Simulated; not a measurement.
# Cu3NbS4, PBE: a self-consistent calculation at fixed positions

Program: an electronic-structure code (development build), plane waves with its own PAW datasets. The cell is strained, with displaced atoms. It was generated, and needn't be a real material.

## Input

Lengths are in Å, energies in eV and positions fractional. Keys for the starting density, mixing and convergence are left out.

```yaml
crystal:
  lattice:
    - [5.631642, 0.081461, 0.092567]
    - [0.081461, 5.432131, -0.049893]
    - [0.092567, -0.049893, 5.462161]
  atoms:
    - { symbol: Cu, position: [0.498072, 0.996127, 0.007656], spin: 1, spin_axis: [-0.38549, -0.91695, -0.10299] }
    - { symbol: Cu, position: [0.036887, 0.522255, 0.981261], spin: 1, spin_axis: [-0.73182, -0.28925, -0.61707] }
    - { symbol: Cu, position: [0.008237, 0.002749, 0.508686], spin: 1, spin_axis: [-0.87716, -0.17343, -0.44778] }
    - { symbol: Nb, position: [0.023808, 0.000261, 0.979896], spin: 1, spin_axis: [0.60882, 0.79237, -0.03863] }
    - { symbol: S, position: [0.255821, 0.245884, 0.242186] }
    - { symbol: S, position: [0.23067, 0.759109, 0.744716] }
    - { symbol: S, position: [0.762597, 0.775914, 0.239094] }
    - { symbol: S, position: [0.7522, 0.248709, 0.786791] }
kpoints:
  mp_grid: { grid: [3, 4, 4], shift: [0.0, 0.5, 0.5] }
magnetization:
  noncollinear: true
  spin_orbit: false
scf:
  occupations: { method: gaussian, width: 0.1561 }
hamiltonian:
  pseudopotentials: { kind: paw }
  xc: pbe
basis:
  ecutwfc: 420
```

## Result

- Free energy: -28040.0509 eV per cell, -3505.0064 eV per atom (its zero depends on the PAW datasets)
- Energy extrapolated to zero smearing: -28040.0509 eV per cell
- Valence electrons: 94
- k-points at the start of the run: 48
- Spin: spinor wavefunctions, with every site's spin moment under 0.01 μB

Electrons near each atom are the smooth valence density's integral over a sphere (radii in Å: Cu 1.40, Nb 1.40, S 1.32). The spheres may overlap, only waves up to 11 Å⁻¹ are summed, and the values aren't ionic charges.

| Atom | Electrons |
|---|---|
| Cu 1 | 18.77 |
| Cu 2 | 18.82 |
| Cu 3 | 18.74 |
| Nb 4 | 11.97 |
| S 5 | 5.43 |
| S 6 | 5.78 |
| S 7 | 5.40 |
| S 8 | 5.45 |

Long-wave Fourier components of the smooth valence density, as the integral over the cell of the density times exp(-iG·r), in electrons:

| h k l | d, Å | Re | Im |
|---|---|---|---|
| 1 0 0 | 5.627 | 28.1 | -6.60 |
| 0 0 1 | 5.459 | 28.9 | 3.31 |
| 0 1 0 | 5.430 | 29.0 | 2.43 |
| 1 0 1 | 3.986 | -7.31 | 1.67 |
| 1 1 0 | 3.967 | -6.30 | 4.01 |
| 0 1 -1 | 3.887 | -6.80 | 3.10 |
| 1 0 -1 | 3.854 | -8.73 | -8.18 |
| 1 -1 0 | 3.850 | -7.44 | -0.70 |
| 0 1 1 | 3.814 | -7.56 | 0.89 |
| 1 1 1 | 3.224 | -36.3 | 17.2 |
| 1 -1 1 | 3.202 | -37.2 | -9.71 |
| 1 1 -1 | 3.194 | -36.3 | -7.34 |
| 1 -1 -1 | 3.094 | -37.9 | 11.2 |
| 2 0 0 | 2.814 | 37.7 | -9.25 |

This state isn't known to be the ground state.
